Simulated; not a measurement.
# O8Na4Mn4, PBE +U: a self-consistent calculation at fixed positions

Program: an electronic-structure code (development build), plane waves with its own PAW datasets. The cell matches entry 1527919 of the Crystallography Open Database, at 0.961 times its volume per atom.

## Input

Lengths are in Å, energies in eV and positions fractional. Keys for the starting density, mixing and convergence are left out.

```yaml
crystal:
  lattice:
    - [4.70696096, 0.0, 6.22660874]
    - [0.0, 2.81430873, 0.0]
    - [4.70696096, 0.0, -6.22660874]
  atoms:
    - { symbol: O, position: [0.0625, 0.75, 0.1875] }
    - { symbol: O, position: [0.5625, 0.75, 0.6875] }
    - { symbol: O, position: [0.4375, 0.25, 0.3125] }
    - { symbol: O, position: [0.9375, 0.25, 0.8125] }
    - { symbol: Na, position: [0.1875, 0.25, 0.0625] }
    - { symbol: Na, position: [0.6875, 0.25, 0.5625] }
    - { symbol: Na, position: [0.3125, 0.75, 0.4375] }
    - { symbol: Na, position: [0.8125, 0.75, 0.9375] }
    - { symbol: Mn, position: [0.4375, 0.25, 0.8125] }
    - { symbol: Mn, position: [0.9375, 0.25, 0.3125] }
    - { symbol: Mn, position: [0.0625, 0.75, 0.6875] }
    - { symbol: Mn, position: [0.5625, 0.75, 0.1875] }
    - { symbol: O, position: [0.3125, 0.75, 0.9375] }
    - { symbol: O, position: [0.8125, 0.75, 0.4375] }
    - { symbol: O, position: [0.1875, 0.25, 0.5625] }
    - { symbol: O, position: [0.6875, 0.25, 0.0625] }
kpoints:
  mp_grid: { grid: [3, 6, 3], shift: [0.5, 0.5, 0.5] }
magnetization:
  spin_polarized: true
scf:
  occupations: { method: fermi_dirac }
hamiltonian:
  pseudopotentials: { kind: paw }
  xc: pbe
  hubbard:
    projectors: all-electron-ortho-atomic
    sites: [{ species: Mn, l: d, u_eff: 4.03 }]
basis:
  ecutwfc: 420
```

## Result

- Free energy: -26076.3962 eV per cell, -1629.7748 eV per atom (its zero depends on the PAW datasets)
- Energy extrapolated to zero smearing: -26076.3930 eV per cell
- Valence electrons: 144
- k-points at the start of the run: 27 (the crystal's symmetry wasn't imposed)
- Spin: collinear
- Total spin moment of the cell: about 0.0 μB

Electrons near each atom are the smooth valence density's integral over a sphere (radii in Å: O 0.95, Na 1.40, Mn 1.40). The spheres may overlap, only waves up to 11 Å⁻¹ are summed, and the values aren't ionic charges. The spin moments are the program's own, from other spheres that don't overlap.

| Atom | Electrons | Spin moment, μB |
|---|---|---|
| O 1 | 5.63 | 0.19 |
| O 2 | 5.63 | -0.19 |
| O 3 | 5.63 | -0.19 |
| O 4 | 5.63 | 0.19 |
| Na 5 | 9.03 | 0.00 |
| Na 6 | 9.03 | 0.00 |
| Na 7 | 9.03 | 0.00 |
| Na 8 | 9.03 | 0.00 |
| Mn 9 | 14.31 | 3.68 |
| Mn 10 | 14.31 | -3.68 |
| Mn 11 | 14.31 | -3.68 |
| Mn 12 | 14.31 | 3.68 |
| O 13 | 5.66 | -0.08 |
| O 14 | 5.66 | 0.08 |
| O 15 | 5.66 | 0.08 |
| O 16 | 5.66 | -0.08 |

Long-wave Fourier components of the smooth valence density, as its integral over the cell times exp(-iG·r), in electrons:

| h k l | d, Å | Re | Im |
|---|---|---|---|
| 1 0 -1 | 6.227 | -14.5 | 0.00 |
| 0 0 2 | 3.755 | -11.8 | 0.00 |
| 2 0 0 | 3.755 | 11.8 | 0.00 |
| 1 0 -3 | 2.597 | 30.0 | 0.00 |
| 3 0 -1 | 2.597 | -30.0 | 0.00 |
| 1 1 -1 | 2.564 | 8.47 | 0.00 |
| 1 -1 -1 | 2.564 | -8.47 | 0.00 |
| 1 1 1 | 2.416 | -29.4 | 0.00 |
| 1 -1 1 | 2.416 | 29.4 | 0.00 |
| 2 0 2 | 2.353 | -87.7 | 0.00 |
| 0 1 2 | 2.252 | 7.33 | 0.00 |
| 0 1 -2 | 2.252 | -7.33 | 0.00 |
| 2 1 0 | 2.252 | 7.34 | 0.00 |
| 2 -1 0 | 2.252 | -7.34 | 0.00 |

This state isn't known to be the ground state.
